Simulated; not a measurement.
# Tb2O2Cl2H2, PBE +U: a self-consistent calculation at fixed positions

Program: an electronic-structure code (development build), plane waves with its own PAW datasets. The cell is a known structure type with other elements put in, then strained and with its atoms displaced. It was generated, and needn't be a real material.

## Input

Lengths are in Å, energies in eV and positions fractional. Keys for the starting density, mixing and convergence are left out.

```yaml
crystal:
  lattice:
    - [3.621524, 0.003308, -0.020498]
    - [-1.807897, 3.169177, 0.016154]
    - [-0.057222, 0.019036, 10.189397]
  atoms:
    - { symbol: Tb, position: [0.354849, 0.668815, 0.006966], spin: 6.0 }
    - { symbol: Tb, position: [0.654426, 0.339161, 0.506818], spin: -6.0 }
    - { symbol: O, position: [0.965243, 0.005117, 0.093245] }
    - { symbol: O, position: [0.004852, 0.010316, 0.595423] }
    - { symbol: Cl, position: [0.303545, 0.639404, 0.347208] }
    - { symbol: Cl, position: [0.616534, 0.282959, 0.854941] }
    - { symbol: H, position: [0.994537, 0.990675, 0.183751] }
    - { symbol: H, position: [0.953781, 0.951591, 0.674486] }
kpoints:
  mp_grid: { grid: [6, 6, 2], shift: [0.5, 0.5, 0.5] }
magnetization:
  spin_polarized: true
scf:
  occupations: { method: cold, width: 0.025 }
hamiltonian:
  pseudopotentials: { kind: paw }
  xc: pbe
  hubbard:
    projectors: all-electron-ortho-atomic
    sites: [{ species: Tb, l: f, u_eff: 4.14 }]
basis:
  ecutwfc: 420
```

## Result

- Free energy: -23219.3830 eV per cell, -2902.4229 eV per atom (its zero depends on the PAW datasets)
- Energy extrapolated to zero smearing: -23219.3830 eV per cell
- Valence electrons: 66
- k-points at the start of the run: 36
- Spin: collinear
- Total spin moment of the cell: about 0.3 μB

Electrons near each atom are the smooth valence density's integral over a sphere (radii in Å: Tb 1.40, O 0.95, Cl 1.28, H 0.66). The spheres may overlap, only waves up to 11 Å⁻¹ are summed, and the values aren't ionic charges. The spin moments are the program's own, from other spheres that don't overlap.

| Atom | Electrons | Spin moment, μB |
|---|---|---|
| Tb 1 | 17.15 | 5.45 |
| Tb 2 | 17.10 | -5.33 |
| O 3 | 5.98 | 0.00 |
| O 4 | 6.06 | 0.00 |
| Cl 5 | 6.37 | 0.02 |
| Cl 6 | 6.40 | -0.01 |
| H 7 | 1.15 | 0.00 |
| H 8 | 1.50 | 0.00 |

Long-wave Fourier components of the smooth valence density, as its integral over the cell times exp(-iG·r), in electrons:

| h k l | d, Å | Re | Im |
|---|---|---|---|
| 0 0 1 | 10.189 | 0.25 | -0.16 |
| 0 0 2 | 5.094 | 30.9 | -3.44 |
| 0 0 3 | 3.396 | 0.39 | 0.62 |
| 0 1 0 | 3.171 | -5.24 | -0.80 |
| 1 0 0 | 3.147 | -8.05 | 0.44 |
| 1 -1 0 | 3.142 | -3.16 | 1.28 |
| 0 1 1 | 3.031 | 7.25 | 17.8 |
| 0 1 -1 | 3.024 | -4.43 | 15.2 |
| 1 0 -1 | 3.014 | 3.29 | -13.6 |
| 1 -1 -1 | 3.013 | -6.42 | 18.4 |
| 1 0 1 | 3.000 | -6.41 | -15.6 |
| 1 -1 1 | 2.993 | 6.23 | 18.8 |
| 0 1 2 | 2.696 | -7.06 | -10.1 |
| 1 -1 -2 | 2.688 | -6.22 | 10.8 |

This state isn't known to be the ground state. An open f shell has many self-consistent states, and a run often ends in a higher one.
